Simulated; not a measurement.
# KNi2In9, r2SCAN with spin-orbit coupling: a self-consistent calculation at fixed positions

Program: an electronic-structure code (development build), plane waves with its own PAW datasets. The cell is strained, with displaced atoms. It was generated, and needn't be a real material.

## Input

Lengths are in Å, energies in eV and positions fractional. Keys for the starting density, mixing and convergence are left out.

```yaml
crystal:
  lattice:
    - [4.444956, 7.468434, 0.042554]
    - [-4.42405, 7.456364, 0.034849]
    - [0.003714, 0.021542, 4.05627]
  atoms:
    - { symbol: K, position: [0.003719, 0.00509, 0.976404] }
    - { symbol: Ni, position: [0.34214, 0.337755, 0.96058] }
    - { symbol: Ni, position: [0.664026, 0.667005, 0.018923] }
    - { symbol: In, position: [0.224397, 0.180475, 0.493167] }
    - { symbol: In, position: [0.80408, 0.427968, 0.468175] }
    - { symbol: In, position: [0.595191, 0.213625, 0.46366] }
    - { symbol: In, position: [0.763342, 0.793452, 0.51302] }
    - { symbol: In, position: [0.196984, 0.584285, 0.468748] }
    - { symbol: In, position: [0.426908, 0.792789, 0.472586] }
    - { symbol: In, position: [0.036595, 0.483409, 0.039723] }
    - { symbol: In, position: [0.52614, 0.49429, 0.950791] }
    - { symbol: In, position: [0.492517, 0.022036, 0.008435] }
kpoints:
  mp_grid: { grid: [3, 3, 5], shift: [0.5, 0.0, 0.0] }
magnetization:
  noncollinear: true
  spin_orbit: true
scf:
  occupations: { method: gaussian, width: 0.1209 }
hamiltonian:
  pseudopotentials: { kind: paw_fr }
  xc: r2scan
basis:
  ecutwfc: 500
```

## Result

- Free energy: -63649.8980 eV per cell, -5304.1582 eV per atom (its zero depends on the PAW datasets)
- Energy extrapolated to zero smearing: -63649.8821 eV per cell
- Valence electrons: 162
- k-points at the start of the run: 23
- Spin: spinor wavefunctions, with every site's spin moment under 0.01 μB

Electrons near each atom are the smooth valence density's integral over a sphere (radii in Å: K 1.40, Ni 1.38, In 1.40). The spheres may overlap, only waves up to 11 Å⁻¹ are summed, and the values aren't ionic charges.

| Atom | Electrons |
|---|---|
| K 1 | 7.83 |
| Ni 2 | 17.93 |
| Ni 3 | 17.93 |
| In 4 | 11.54 |
| In 5 | 11.56 |
| In 6 | 11.51 |
| In 7 | 11.55 |
| In 8 | 11.52 |
| In 9 | 11.56 |
| In 10 | 11.67 |
| In 11 | 11.69 |
| In 12 | 11.69 |

Long-wave Fourier components of the smooth valence density, as its integral over the cell times exp(-iG·r), in electrons:

| h k l | d, Å | Re | Im |
|---|---|---|---|
| 1 0 0 | 7.633 | -31.8 | 0.35 |
| 0 1 0 | 7.615 | -28.2 | -1.90 |
| 1 1 0 | 7.462 | -30.0 | -2.07 |
| 1 -1 0 | 4.434 | 19.6 | -1.28 |
| 2 1 0 | 4.344 | 23.2 | 3.20 |
| 1 2 0 | 4.334 | 21.8 | -3.27 |
| 0 0 1 | 4.056 | 8.09 | -4.17 |
| 2 0 0 | 3.817 | -4.44 | -8.36 |
| 0 2 0 | 3.808 | -1.34 | -2.27 |
| 2 2 0 | 3.731 | -7.38 | 0.98 |
| 1 0 1 | 3.592 | -8.44 | -4.15 |
| 0 1 1 | 3.586 | -9.36 | -2.01 |
| 1 1 1 | 3.579 | -12.7 | 6.58 |
| 0 1 -1 | 3.574 | -15.5 | -4.15 |

This state isn't known to be the ground state.
